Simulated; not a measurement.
# Ba2Cl6TbBi, a composed functional: a self-consistent calculation at fixed positions

Program: an electronic-structure code (development build), plane waves with its own PAW datasets. The cell is a known structure type with other elements put in, then strained and with its atoms displaced. It was generated, and needn't be a real material.

## Input

Lengths are in Å, energies in eV and positions fractional. Keys for the starting density, mixing and convergence are left out.

```yaml
crystal:
  lattice:
    - [0.130579, 4.981254, 5.015081]
    - [5.06999, 0.027401, 5.118259]
    - [5.091891, 5.106333, 0.005499]
  atoms:
    - { symbol: Ba, position: [0.253823, 0.224545, 0.28219] }
    - { symbol: Ba, position: [0.749993, 0.729355, 0.783478] }
    - { symbol: Cl, position: [0.761894, 0.207006, 0.26993] }
    - { symbol: Cl, position: [0.204791, 0.724808, 0.280573] }
    - { symbol: Cl, position: [0.251823, 0.734132, 0.784553] }
    - { symbol: Cl, position: [0.805938, 0.266425, 0.777522] }
    - { symbol: Cl, position: [0.246079, 0.214212, 0.811668] }
    - { symbol: Cl, position: [0.750065, 0.795507, 0.262135] }
    - { symbol: Tb, position: [0.452959, 0.499311, 0.52745] }
    - { symbol: Bi, position: [0.976361, 0.986135, 0.011924] }
kpoints:
  mp_grid: { grid: [3, 3, 3], shift: [0.5, 0.0, 0.0] }
magnetization:
  spin_polarized: false
scf:
  occupations: { method: fermi_dirac, width: 0.0565 }
  lower_state_search: "off"
hamiltonian:
  pseudopotentials: { kind: paw }
  xc: { exchange: rpbe, correlation: lda }
basis:
  ecutwfc: 420
```

## Result

- Free energy: -41193.2246 eV per cell, -4119.3225 eV per atom (its zero depends on the PAW datasets)
- Energy extrapolated to zero smearing: -41193.1000 eV per cell
- Valence electrons: 96
- k-points at the start of the run: 14
- Spin: not polarised

Electrons near each atom are the smooth valence density's integral over a sphere (radii in Å: Ba 1.40, Cl 1.28, Tb 1.40, Bi 1.40). The spheres may overlap, only waves up to 11 Å⁻¹ are summed, and the values aren't ionic charges.

| Atom | Electrons |
|---|---|
| Ba 1 | 7.42 |
| Ba 2 | 7.42 |
| Cl 3 | 6.44 |
| Cl 4 | 6.46 |
| Cl 5 | 6.48 |
| Cl 6 | 6.61 |
| Cl 7 | 6.44 |
| Cl 8 | 6.61 |
| Tb 9 | 17.22 |
| Bi 10 | 13.67 |

Long-wave Fourier components of the smooth valence density, as its integral over the cell times exp(-iG·r), in electrons:

| h k l | d, Å | Re | Im |
|---|---|---|---|
| 1 1 1 | 5.878 | 3.17 | -1.46 |
| 0 0 1 | 5.869 | -1.62 | 1.43 |
| 0 1 0 | 5.834 | -1.48 | 1.14 |
| 1 0 0 | 5.677 | 0.52 | -3.12 |
| 1 1 0 | 5.062 | 23.6 | 7.31 |
| 1 0 1 | 5.028 | 25.5 | 3.06 |
| 0 1 1 | 5.013 | 24.5 | -6.40 |
| 1 1 2 | 3.606 | 23.2 | -1.76 |
| 0 1 -1 | 3.603 | 22.9 | 6.64 |
| 1 2 1 | 3.602 | 22.2 | 4.48 |
| 2 1 1 | 3.532 | 23.6 | 10.2 |
| 1 0 -1 | 3.523 | 20.7 | 7.74 |
| 1 -1 0 | 3.497 | 21.9 | 5.77 |
| 1 2 0 | 3.075 | -10.7 | -0.61 |

This state isn't known to be the ground state.
